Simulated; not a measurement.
# Os2Ti2O6, r2SCAN: a self-consistent calculation at fixed positions

Program: an electronic-structure code (development build), plane waves with its own PAW datasets. The cell is a known structure type with other elements put in, at an estimated volume. It was generated, and needn't be a real material.

## Input

Lengths are in Å, energies in eV and positions fractional. Keys for the starting density, mixing and convergence are left out.

```yaml
crystal:
  lattice:
    - [-3.51464533, 0.0, 0.0]
    - [0.0, -2.50275534, 2.51047382]
    - [0.0, 5.00551069, 5.02094765]
  atoms:
    - { symbol: Os, position: [0.0, 0.0, 0.0], spin: 2.0 }
    - { symbol: Os, position: [0.0, 0.0, 0.5], spin: -2.0 }
    - { symbol: Ti, position: [0.5, 0.5079, 0.25395], spin: 1.0 }
    - { symbol: Ti, position: [0.5, 0.5079, 0.75395], spin: -1.0 }
    - { symbol: O, position: [0.0, 0.4921, 0.24605], spin: 0.0 }
    - { symbol: O, position: [0.0, 0.4921, 0.74605], spin: 0.0 }
    - { symbol: O, position: [0.5, 0.99371, 0.251255], spin: 0.0 }
    - { symbol: O, position: [0.5, 0.99371, 0.751255], spin: 0.0 }
    - { symbol: O, position: [0.5, 0.50251, 0.496855], spin: 0.0 }
    - { symbol: O, position: [0.5, 0.50251, 0.996855], spin: 0.0 }
kpoints:
  mp_grid: { grid: [5, 5, 3], shift: [0.5, 0.0, 0.0] }
magnetization:
  spin_polarized: true
scf:
  occupations: { method: fermi_dirac, width: 0.1414 }
hamiltonian:
  pseudopotentials: { kind: paw }
  xc: r2scan
total_charge: 2
basis:
  ecutwfc: 500
```

## Result

- Free energy: -31241.8249 eV per cell, -3124.1825 eV per atom (its zero depends on the PAW datasets)
- Energy extrapolated to zero smearing: -31241.8091 eV per cell
- Valence electrons: 90
- k-points at the start of the run: 24
- Spin: collinear
- Total spin moment of the cell: about 0.0 μB

Electrons near each atom are the smooth valence density's integral over a sphere (radii in Å: Os 1.40, Ti 1.40, O 0.95). The spheres may overlap, only waves up to 11 Å⁻¹ are summed, and the values aren't ionic charges. The spin moments are the program's own, from other spheres that don't overlap.

| Atom | Electrons | Spin moment, μB |
|---|---|---|
| Os 1 | 13.86 | 3.27 |
| Os 2 | 13.86 | -3.27 |
| Ti 3 | 14.48 | 0.00 |
| Ti 4 | 14.48 | 0.00 |
| O 5 | 5.91 | 0.01 |
| O 6 | 5.91 | -0.01 |
| O 7 | 5.89 | 0.00 |
| O 8 | 5.89 | 0.00 |
| O 9 | 5.90 | -0.16 |
| O 10 | 5.90 | 0.16 |

Long-wave Fourier components of the smooth valence density, as its integral over the cell times exp(-iG·r), in electrons:

| h k l | d, Å | Re | Im |
|---|---|---|---|
| 0 0 2 | 3.545 | -5.48 | 0.87 |
| 0 1 0 | 3.545 | -5.49 | 0.87 |
| 1 0 0 | 3.515 | -5.51 | 0.00 |
| 0 1 2 | 2.510 | 19.0 | -0.84 |
| 0 1 -2 | 2.503 | 19.1 | 0.00 |
| 1 0 2 | 2.496 | 19.0 | -1.44 |
| 1 0 -2 | 2.496 | 19.0 | 1.44 |
| 1 1 0 | 2.496 | 19.0 | -1.44 |
| 1 -1 0 | 2.496 | 19.0 | 1.44 |
| 1 1 2 | 2.043 | 20.0 | 1.92 |
| 1 -1 -2 | 2.043 | 20.0 | -1.92 |
| 1 1 -2 | 2.039 | 19.9 | 0.00 |
| 1 -1 2 | 2.039 | 19.9 | 0.00 |
| 0 0 4 | 1.772 | 31.5 | -0.02 |

This state isn't known to be the ground state.
